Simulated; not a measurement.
# I4Nb4Se4, a composed functional: a self-consistent calculation at fixed positions

Program: an electronic-structure code (development build), plane waves with its own PAW datasets. The cell is disordered. It was generated, and needn't be a real material.

## Input

Lengths are in Å, energies in eV and positions fractional. Keys for the starting density, mixing and convergence are left out.

```yaml
crystal:
  lattice:
    - [7.054907, -0.024459, -0.135316]
    - [0.543851, 6.558786, 1.234883]
    - [-0.200649, -1.036704, 6.578664]
  atoms:
    - { symbol: I, position: [0.314912, 0.569317, 0.043417] }
    - { symbol: I, position: [0.727119, 0.230876, 0.483451] }
    - { symbol: I, position: [0.046883, 0.98025, 0.647307] }
    - { symbol: I, position: [0.478875, 0.157644, 0.137832] }
    - { symbol: Nb, position: [0.841037, 0.885099, 0.033116] }
    - { symbol: Nb, position: [0.474006, 0.975108, 0.723998] }
    - { symbol: Nb, position: [0.587689, 0.661777, 0.384625] }
    - { symbol: Nb, position: [0.046384, 0.272532, 0.187847] }
    - { symbol: Se, position: [0.703073, 0.478291, 0.985205] }
    - { symbol: Se, position: [0.981079, 0.645046, 0.397453] }
    - { symbol: Se, position: [0.23236, 0.888687, 0.292327] }
    - { symbol: Se, position: [0.271312, 0.607626, 0.642111] }
kpoints:
  mp_grid: { grid: [3, 3, 3], shift: [0.5, 0.5, 0.5] }
magnetization:
  spin_polarized: false
scf:
  occupations: { method: methfessel_paxton, width: 0.0296 }
  lower_state_search: "off"
hamiltonian:
  pseudopotentials: { kind: paw }
  xc: { exchange: { rpw86: 0.66, b88: 0.34 }, correlation: lda }
basis:
  ecutwfc: 420
```

## Result

- Free energy: -71100.5370 eV per cell, -5925.0447 eV per atom (its zero depends on the PAW datasets)
- Energy extrapolated to zero smearing: -71100.5372 eV per cell
- Valence electrons: 184
- k-points at the start of the run: 14
- Spin: not polarised

Electrons near each atom are the smooth valence density's integral over a sphere (radii in Å: I 1.40, Nb 1.40, Se 1.40). The spheres may overlap, only waves up to 11 Å⁻¹ are summed, and the values aren't ionic charges.

| Atom | Electrons |
|---|---|
| I 1 | 15.24 |
| I 2 | 15.23 |
| I 3 | 15.22 |
| I 4 | 15.21 |
| Nb 5 | 11.01 |
| Nb 6 | 11.04 |
| Nb 7 | 11.08 |
| Nb 8 | 11.05 |
| Se 9 | 14.99 |
| Se 10 | 15.18 |
| Se 11 | 15.20 |
| Se 12 | 15.11 |

Long-wave Fourier components of the smooth valence density, as its integral over the cell times exp(-iG·r), in electrons:

| h k l | d, Å | Re | Im |
|---|---|---|---|
| 1 0 0 | 7.028 | -2.53 | -8.22 |
| 0 1 0 | 6.675 | -0.49 | 16.4 |
| 0 0 1 | 6.652 | -4.88 | -24.0 |
| 1 1 0 | 5.034 | 28.9 | 5.64 |
| 1 0 -1 | 4.958 | -18.3 | 5.86 |
| 0 1 1 | 4.786 | -15.5 | -4.97 |
| 1 0 1 | 4.713 | -15.9 | 0.23 |
| 1 -1 0 | 4.666 | -16.7 | -12.3 |
| 0 1 -1 | 4.640 | -5.54 | -17.4 |
| 1 1 -1 | 4.039 | -6.75 | -9.19 |
| 1 1 1 | 3.989 | -18.6 | 14.2 |
| 1 -1 -1 | 3.924 | 33.0 | -0.83 |
| 1 -1 1 | 3.724 | 4.54 | 6.35 |
| 2 0 0 | 3.514 | -5.44 | -3.29 |

This state isn't known to be the ground state.
